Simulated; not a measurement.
# NiMnO2, r2SCAN: a self-consistent calculation at fixed positions

Program: an electronic-structure code (development build), plane waves with its own PAW datasets. The cell is a known structure type with other elements put in, at an estimated volume. It was generated, and needn't be a real material.

## Input

Lengths are in Å, energies in eV and positions fractional. Keys for the starting density, mixing and convergence are left out.

```yaml
crystal:
  lattice:
    - [0.0, 2.857315, 0.0]
    - [2.739416, -1.428657, 0.0]
    - [1.472954, 0.0, -5.654739]
  atoms:
    - { symbol: Ni, position: [0.5, 0.0, 0.5] }
    - { symbol: Mn, position: [0.0, 0.0, 0.0] }
    - { symbol: O, position: [0.416, 0.832, 0.857] }
    - { symbol: O, position: [0.584, 0.168, 0.143] }
kpoints:
  mp_grid: { grid: [7, 7, 3], shift: [0.0, 0.5, 0.5] }
magnetization:
  spin_polarized: false
scf:
  occupations: { method: fermi_dirac }
  lower_state_search: "off"
hamiltonian:
  pseudopotentials: { kind: paw }
  xc: r2scan
basis:
  ecutwfc: 500
```

## Result

- Free energy: -10883.5914 eV per cell, -2720.8978 eV per atom (its zero depends on the PAW datasets)
- Energy extrapolated to zero smearing: -10883.5046 eV per cell
- Valence electrons: 45
- k-points at the start of the run: 44
- Spin: not polarised

Electrons near each atom are the smooth valence density's integral over a sphere (radii in Å: Ni 1.38, Mn 1.40, O 0.95). The spheres may overlap, only waves up to 11 Å⁻¹ are summed, and the values aren't ionic charges.

| Atom | Electrons |
|---|---|
| Ni 1 | 17.34 |
| Mn 2 | 16.52 |
| O 3 | 5.86 |
| O 4 | 5.86 |

Long-wave Fourier components of the smooth valence density, as its integral over the cell times exp(-iG·r), in electrons:

| h k l | d, Å | Re | Im |
|---|---|---|---|
| 0 0 1 | 5.655 | 3.65 | 0.00 |
| 0 0 2 | 2.827 | 21.3 | 0.00 |
| 0 1 1 | 2.673 | -6.24 | 0.00 |
| 0 1 0 | 2.651 | 26.3 | 0.00 |
| 1 0 0 | 2.515 | -9.90 | 0.00 |
| 1 -1 0 | 2.515 | -9.90 | 0.00 |
| 1 -1 -1 | 2.408 | 19.8 | 0.00 |
| 1 0 1 | 2.408 | 19.8 | 0.00 |
| 0 1 2 | 2.235 | 13.2 | 0.00 |
| 1 0 -1 | 2.203 | 13.2 | 0.00 |
| 1 -1 1 | 2.203 | 13.2 | 0.00 |
| 0 1 -1 | 2.197 | 3.65 | 0.00 |
| 1 0 2 | 2.002 | 1.04 | 0.00 |
| 1 -1 -2 | 2.002 | 1.04 | 0.00 |

This state isn't known to be the ground state.
